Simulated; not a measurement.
# In4Li4O8, a composed functional: a self-consistent calculation at fixed positions

Program: an electronic-structure code (development build), plane waves with its own PAW datasets. The cell is a slab in vacuum. It was generated, and needn't be a real material.

## Input

Lengths are in Å, energies in eV and positions fractional. Keys for the starting density, mixing and convergence are left out.

```yaml
crystal:
  lattice:
    - [4.319194, 0.0, 0.0]
    - [1.951775, 5.275973, 0.0]
    - [0.0, 0.0, 24.16043077]
  atoms:
    - { symbol: In, position: [0.043333, 0.937063, 0.35181492] }
    - { symbol: In, position: [0.197015, 0.567448, 0.52457876] }
    - { symbol: In, position: [0.32061, 0.357166, 0.39683802] }
    - { symbol: In, position: [0.499492, 0.967788, 0.56691087] }
    - { symbol: Li, position: [0.617104, 0.763343, 0.43795919] }
    - { symbol: Li, position: [0.771652, 0.387659, 0.60498835] }
    - { symbol: Li, position: [0.900417, 0.168682, 0.4851104] }
    - { symbol: Li, position: [0.053904, 0.799479, 0.64818508] }
    - { symbol: O, position: [0.390414, 0.172102, 0.47731927] }
    - { symbol: O, position: [0.592233, 0.787953, 0.64696856] }
    - { symbol: O, position: [0.538117, 0.945759, 0.35379495] }
    - { symbol: O, position: [0.699686, 0.588387, 0.52303582] }
    - { symbol: O, position: [0.110779, 0.767048, 0.43988428] }
    - { symbol: O, position: [0.272313, 0.384499, 0.60941893] }
    - { symbol: O, position: [0.832388, 0.361823, 0.39522104] }
    - { symbol: O, position: [0.981223, 0.008319, 0.56938928] }
kpoints:
  mp_grid: { grid: [5, 4, 1], shift: [0.5, 0.5, 0.0] }
magnetization:
  spin_polarized: false
scf:
  occupations: { method: cold, width: 0.0463 }
  lower_state_search: "off"
hamiltonian:
  pseudopotentials: { kind: paw }
  xc: { exchange: pbe, correlation: pbe }
efield:
  axis: 3
  dipole_correction: true
basis:
  ecutwfc: 420
```

## Result

- Free energy: -27751.0429 eV per cell, -1734.4402 eV per atom (its zero depends on the PAW datasets)
- Energy extrapolated to zero smearing: -27751.0420 eV per cell
- Valence electrons: 112
- k-points at the start of the run: 10
- Spin: not polarised

Electrons near each atom are the smooth valence density's integral over a sphere (radii in Å: In 1.40, Li 1.40, O 0.95). The spheres may overlap, only waves up to 11 Å⁻¹ are summed, and the values aren't ionic charges.

| Atom | Electrons |
|---|---|
| In 1 | 11.38 |
| In 2 | 11.46 |
| In 3 | 11.45 |
| In 4 | 11.51 |
| Li 5 | 2.94 |
| Li 6 | 2.88 |
| Li 7 | 2.90 |
| Li 8 | 2.78 |
| O 9 | 5.60 |
| O 10 | 5.47 |
| O 11 | 5.55 |
| O 12 | 5.65 |
| O 13 | 5.57 |
| O 14 | 5.48 |
| O 15 | 5.58 |
| O 16 | 5.62 |

Long-wave Fourier components of the smooth valence density, as its integral over the cell times exp(-iG·r), in electrons:

| h k l | d, Å | Re | Im |
|---|---|---|---|
| 0 0 1 | 24.160 | -91.6 | -7.52 |
| 0 0 2 | 12.080 | 43.6 | 7.27 |
| 0 0 3 | 8.053 | 2.49 | 1.71 |
| 0 0 4 | 6.040 | -23.8 | -13.2 |
| 0 1 0 | 5.276 | 6.95 | 5.91 |
| 0 1 1 | 5.154 | -7.61 | -7.74 |
| 0 1 -1 | 5.154 | 3.10 | 0.92 |
| 0 1 2 | 4.835 | 0.72 | 1.20 |
| 0 1 -2 | 4.835 | -15.4 | -3.44 |
| 0 0 5 | 4.832 | 18.2 | 19.4 |
| 0 1 3 | 4.413 | 5.62 | 7.62 |
| 0 1 -3 | 4.413 | 19.9 | -3.87 |
| 1 0 0 | 4.051 | -3.05 | -12.9 |
| 0 0 6 | 4.027 | -1.16 | -17.3 |

This state isn't known to be the ground state.
